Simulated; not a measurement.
# Sn2Ni2Cu4, a composed functional +U: a self-consistent calculation at fixed positions

Program: an electronic-structure code (development build), plane waves with its own PAW datasets. The cell is a slab in vacuum. It was generated, and needn't be a real material.

## Input

Lengths are in Å, energies in eV and positions fractional. Keys for the starting density, mixing and convergence are left out.

```yaml
crystal:
  lattice:
    - [4.354558, 0.0, 0.0]
    - [-2.154774, -3.735976, 0.0]
    - [0.0, 0.0, 23.3784556]
  atoms:
    - { symbol: Sn, position: [0.762064, 0.212819, 0.44168848] }
    - { symbol: Sn, position: [0.453836, 0.530004, 0.60228294] }
    - { symbol: Ni, position: [0.493198, 0.553845, 0.36358261] }
    - { symbol: Ni, position: [0.101363, 0.851343, 0.51812133] }
    - { symbol: Cu, position: [0.431224, 0.548999, 0.48917966] }
    - { symbol: Cu, position: [0.079, 0.845109, 0.63641739] }
    - { symbol: Cu, position: [0.146648, 0.867663, 0.40398711] }
    - { symbol: Cu, position: [0.77867, 0.206222, 0.55293342] }
kpoints:
  mp_grid: { grid: [5, 5, 1], shift: [0.5, 0.0, 0.0] }
magnetization:
  spin_polarized: false
scf:
  occupations: { method: fermi_dirac, width: 0.0723 }
  lower_state_search: "off"
hamiltonian:
  pseudopotentials: { kind: paw }
  xc: { exchange: { rpbe: 0.89, pbe: 0.11 }, correlation: lyp }
  hubbard:
    projectors: all-electron-ortho-atomic
    sites:
      - { species: Cu, l: d, u_eff: 4.88 }
      - { species: Ni, l: d, u_eff: 5.16 }
efield:
  axis: 3
  dipole_correction: true
  amplitude: 0.238
basis:
  ecutwfc: 420
```

## Result

- Free energy: -50257.2750 eV per cell, -6282.1594 eV per atom (its zero depends on the PAW datasets)
- Energy extrapolated to zero smearing: -50257.2473 eV per cell
- Valence electrons: 140
- k-points at the start of the run: 13
- Spin: not polarised

Electrons near each atom are the smooth valence density's integral over a sphere (radii in Å: Sn 1.40, Ni 1.38, Cu 1.40). The spheres may overlap, only waves up to 11 Å⁻¹ are summed, and the values aren't ionic charges.

| Atom | Electrons |
|---|---|
| Sn 1 | 12.31 |
| Sn 2 | 12.32 |
| Ni 3 | 17.24 |
| Ni 4 | 17.60 |
| Cu 5 | 18.61 |
| Cu 6 | 18.37 |
| Cu 7 | 18.54 |
| Cu 8 | 18.58 |

Eigenvalues of the Hubbard occupation matrices (for one spin):

- Ni 3 3d: 0.91 0.92 0.93 0.93 0.94
- Ni 4 3d: 0.90 0.91 0.92 0.93 0.94
- Cu 5 3d: 0.98 0.98 0.98 0.99 0.99
- Cu 6 3d: 0.98 0.98 0.99 0.99 0.99
- Cu 7 3d: 0.97 0.98 0.99 0.99 0.99
- Cu 8 3d: 0.98 0.98 0.98 0.99 0.99

Long-wave Fourier components of the smooth valence density, as its integral over the cell times exp(-iG·r), in electrons:

| h k l | d, Å | Re | Im |
|---|---|---|---|
| 0 0 1 | 23.378 | -118 | 0.24 |
| 0 0 2 | 11.689 | 65.4 | -0.38 |
| 0 0 3 | 7.793 | -11.1 | 0.82 |
| 0 0 4 | 5.845 | -18.5 | -2.38 |
| 0 0 5 | 4.676 | 16.2 | 5.62 |
| 0 0 6 | 3.896 | 5.40 | -10.1 |
| 1 0 0 | 3.772 | 0.59 | -14.0 |
| 1 -1 0 | 3.752 | 9.46 | -15.8 |
| 0 1 0 | 3.736 | -3.60 | 23.9 |
| 1 0 1 | 3.724 | -2.31 | 23.7 |
| 1 0 -1 | 3.724 | 0.60 | -4.10 |
| 1 -1 1 | 3.705 | 1.49 | 6.19 |
| 1 -1 -1 | 3.705 | -10.0 | 15.6 |
| 0 1 1 | 3.689 | 2.27 | -8.25 |

This state isn't known to be the ground state.
